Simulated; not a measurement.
# Sr4N8Si4, a composed functional: a self-consistent calculation at fixed positions

Program: an electronic-structure code (development build), plane waves with its own PAW datasets. The cell is a slab in vacuum. It was generated, and needn't be a real material.

## Input

Lengths are in Å, energies in eV and positions fractional. Keys for the starting density, mixing and convergence are left out.

```yaml
crystal:
  lattice:
    - [5.767537, 0.0, 0.0]
    - [2.914438, -9.58669, 0.0]
    - [0.0, 0.0, 21.00642895]
  atoms:
    - { symbol: Sr, position: [0.962669, 0.286542, 0.54958128] }
    - { symbol: Sr, position: [0.163223, 0.852197, 0.51871294] }
    - { symbol: Sr, position: [0.573539, 0.065783, 0.58310134] }
    - { symbol: Sr, position: [0.643182, 0.880814, 0.41957762] }
    - { symbol: "N", position: [0.394544, 0.346767, 0.52136835] }
    - { symbol: "N", position: [0.717125, 0.81769, 0.54548483] }
    - { symbol: "N", position: [0.405306, 0.395594, 0.40463803] }
    - { symbol: "N", position: [0.802758, 0.555577, 0.59536197] }
    - { symbol: Si, position: [0.032323, 0.10725, 0.41017184] }
    - { symbol: Si, position: [0.319874, 0.514004, 0.46829486] }
    - { symbol: Si, position: [0.762078, 0.627319, 0.52156633] }
    - { symbol: Si, position: [0.473926, 0.241989, 0.45742522] }
    - { symbol: "N", position: [0.298543, 0.125367, 0.45311829] }
    - { symbol: "N", position: [0.020147, 0.586672, 0.46064806] }
    - { symbol: "N", position: [0.499807, 0.628778, 0.47300364] }
    - { symbol: "N", position: [0.785934, 0.148965, 0.46397983] }
kpoints:
  mp_grid: { grid: [3, 2, 1], shift: [0.0, 0.0, 0.0] }
magnetization:
  spin_polarized: false
scf:
  occupations: { method: methfessel_paxton, width: 0.1616 }
  lower_state_search: "off"
hamiltonian:
  pseudopotentials: { kind: paw }
  xc: { exchange: r2scan, correlation: pbesol }
efield:
  axis: 3
  dipole_correction: true
basis:
  ecutwfc: 500
```

## Result

- Free energy: -19903.2419 eV per cell, -1243.9526 eV per atom (its zero depends on the PAW datasets)
- Energy extrapolated to zero smearing: -19903.2323 eV per cell
- Valence electrons: 96
- k-points at the start of the run: 4
- Spin: not polarised

Electrons near each atom are the smooth valence density's integral over a sphere (radii in Å: Sr 1.40, N 1.02, Si 1.40). The spheres may overlap, only waves up to 11 Å⁻¹ are summed, and the values aren't ionic charges.

| Atom | Electrons |
|---|---|
| Sr 1 | 7.99 |
| Sr 2 | 7.98 |
| Sr 3 | 8.02 |
| Sr 4 | 7.96 |
| N 5 | 5.02 |
| N 6 | 4.74 |
| N 7 | 4.86 |
| N 8 | 4.69 |
| Si 9 | 3.87 |
| Si 10 | 5.26 |
| Si 11 | 4.82 |
| Si 12 | 5.49 |
| N 13 | 5.04 |
| N 14 | 4.95 |
| N 15 | 5.01 |
| N 16 | 5.07 |

Long-wave Fourier components of the smooth valence density, as its integral over the cell times exp(-iG·r), in electrons:

| h k l | d, Å | Re | Im |
|---|---|---|---|
| 0 0 1 | 21.006 | -88.1 | -1.66 |
| 0 0 2 | 10.503 | 67.1 | 2.70 |
| 0 1 0 | 9.587 | 3.97 | -4.05 |
| 0 1 1 | 8.721 | -3.50 | 2.70 |
| 0 1 -1 | 8.721 | -3.06 | 3.82 |
| 0 1 2 | 7.081 | 1.63 | -0.58 |
| 0 1 -2 | 7.081 | 1.33 | -1.90 |
| 0 0 3 | 7.002 | -40.2 | -2.85 |
| 0 1 3 | 5.654 | 1.03 | -1.27 |
| 0 1 -3 | 5.654 | 0.56 | -0.99 |
| 1 1 0 | 5.528 | -10.8 | 5.42 |
| 1 0 0 | 5.518 | -8.33 | 6.71 |
| 1 1 1 | 5.346 | 12.8 | -7.52 |
| 1 1 -1 | 5.346 | 5.08 | -2.24 |

This state isn't known to be the ground state.
